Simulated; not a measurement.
# EuGa, LDA with spin-orbit coupling: a self-consistent calculation at fixed positions

Program: an electronic-structure code (development build), plane waves with its own PAW datasets. The cell is a known structure type with other elements put in, at an estimated volume. It was generated, and needn't be a real material.

## Input

Lengths are in Å, energies in eV and positions fractional. Keys for the starting density, mixing and convergence are left out.

```yaml
crystal:
  lattice:
    - [0.0, 2.698226, 2.698226]
    - [2.698226, 0.0, 2.698226]
    - [2.698226, 2.698226, 0.0]
  atoms:
    - { symbol: Eu, position: [0.0, 0.0, 0.0], spin: 7, spin_axis: [0.70711, 0.70711, 0.0] }
    - { symbol: Ga, position: [0.5, 0.5, 0.5] }
kpoints:
  mp_grid: { grid: [6, 6, 6], shift: [0.0, 0.0, 0.0] }
magnetization:
  noncollinear: true
  spin_orbit: true
scf:
  occupations: { method: fermi_dirac }
hamiltonian:
  pseudopotentials: { kind: paw_fr }
  xc: lda
basis:
  ecutwfc: 420
```

## Result

- Free energy: -12281.0079 eV per cell, -6140.5040 eV per atom (its zero depends on the PAW datasets)
- Energy extrapolated to zero smearing: -12280.9405 eV per cell
- Valence electrons: 30
- k-points at the start of the run: 46
- Spin: spinor wavefunctions
- Total spin moment of the cell: about (5.4, 5.4, 0.0) μB

Electrons near each atom are the smooth valence density's integral over a sphere (radii in Å: Eu 1.40, Ga 1.40). The spheres may overlap, only waves up to 11 Å⁻¹ are summed, and the values aren't ionic charges. The spin moments are the program's own, under a smooth weight round each atom that overlaps its neighbours', so an atom can show some of a neighbour's spin and they needn't add up to the total.

| Atom | Electrons | Spin moment (x, y, z), μB |
|---|---|---|
| Eu 1 | 15.22 | 4.47, 4.47, 0.00 |
| Ga 2 | 12.44 | 0.22, 0.22, 0.00 |

Long-wave Fourier components of the smooth valence density, as its integral over the cell times exp(-iG·r), in electrons:

| h k l | d, Å | Re | Im |
|---|---|---|---|
| 0 0 1 | 3.116 | 0.71 | 0.00 |
| 0 1 0 | 3.116 | 0.71 | 0.00 |
| 1 0 0 | 3.116 | 0.71 | 0.00 |
| 1 1 1 | 3.116 | 0.71 | 0.00 |
| 0 1 1 | 2.698 | 17.2 | 0.00 |
| 1 0 1 | 2.698 | 17.2 | 0.00 |
| 1 1 0 | 2.698 | 17.2 | 0.00 |
| 1 2 1 | 1.908 | 12.1 | 0.00 |
| 2 1 1 | 1.908 | 12.1 | 0.00 |
| 0 1 -1 | 1.908 | 12.1 | 0.00 |
| 1 0 -1 | 1.908 | 12.1 | 0.00 |
| 1 1 2 | 1.908 | 12.1 | 0.00 |
| 1 -1 0 | 1.908 | 12.1 | 0.00 |
| 0 1 2 | 1.627 | -1.82 | 0.00 |

This state isn't known to be the ground state.
